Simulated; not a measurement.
# Li3TbBi2, PBE: a self-consistent calculation at fixed positions

Program: an electronic-structure code (development build), plane waves with its own PAW datasets. The cell is strained, with displaced atoms. It was generated, and needn't be a real material.

## Input

Lengths are in Å, energies in eV and positions fractional. Keys for the starting density, mixing and convergence are left out.

```yaml
crystal:
  lattice:
    - [4.399304, 0.035431, 0.093424]
    - [-2.168968, 4.050201, 0.009312]
    - [0.147905, 0.102417, 6.864264]
  atoms:
    - { symbol: Li, position: [0.333805, 0.682402, 0.657746] }
    - { symbol: Li, position: [0.632343, 0.329654, 0.355375] }
    - { symbol: Li, position: [0.987638, 0.978991, 0.518836] }
    - { symbol: Tb, position: [0.989168, 0.960753, 0.983929] }
    - { symbol: Bi, position: [0.30257, 0.649662, 0.244673] }
    - { symbol: Bi, position: [0.666953, 0.364721, 0.785787] }
kpoints:
  mp_grid: { grid: [5, 5, 3], shift: [0.5, 0.0, 0.5] }
magnetization:
  spin_polarized: false
scf:
  occupations: { method: fermi_dirac }
  lower_state_search: "off"
hamiltonian:
  pseudopotentials: { kind: paw }
  xc: pbe
basis:
  ecutwfc: 420
```

## Result

- Free energy: -35349.0838 eV per cell, -5891.5140 eV per atom (its zero depends on the PAW datasets)
- Energy extrapolated to zero smearing: -35348.6662 eV per cell
- Valence electrons: 58
- k-points at the start of the run: 38
- Spin: not polarised

Electrons near each atom are the smooth valence density's integral over a sphere (radii in Å: Li 1.40, Tb 1.40, Bi 1.40). The spheres may overlap, only waves up to 11 Å⁻¹ are summed, and the values aren't ionic charges.

| Atom | Electrons |
|---|---|
| Li 1 | 2.89 |
| Li 2 | 2.85 |
| Li 3 | 2.62 |
| Tb 4 | 16.99 |
| Bi 5 | 13.06 |
| Bi 6 | 13.14 |

Long-wave Fourier components of the smooth valence density, as its integral over the cell times exp(-iG·r), in electrons:

| h k l | d, Å | Re | Im |
|---|---|---|---|
| 0 0 1 | 6.858 | 14.5 | 1.80 |
| 0 1 0 | 4.066 | 0.85 | 4.43 |
| 1 0 0 | 3.891 | 5.05 | 0.02 |
| 1 -1 0 | 3.844 | 4.70 | -4.11 |
| 0 1 1 | 3.542 | 21.2 | 2.76 |
| 1 0 1 | 3.461 | -2.78 | 2.53 |
| 0 1 -1 | 3.455 | -0.82 | 0.60 |
| 0 0 2 | 3.429 | -4.11 | 5.57 |
| 1 -1 1 | 3.387 | 23.7 | -0.18 |
| 1 -1 -1 | 3.319 | -2.20 | -6.78 |
| 1 0 -1 | 3.312 | 24.0 | 1.87 |
| 0 1 2 | 2.659 | 25.3 | 1.41 |
| 1 0 2 | 2.640 | 12.0 | 2.26 |
| 1 -1 2 | 2.589 | 24.0 | -0.40 |

This state isn't known to be the ground state.
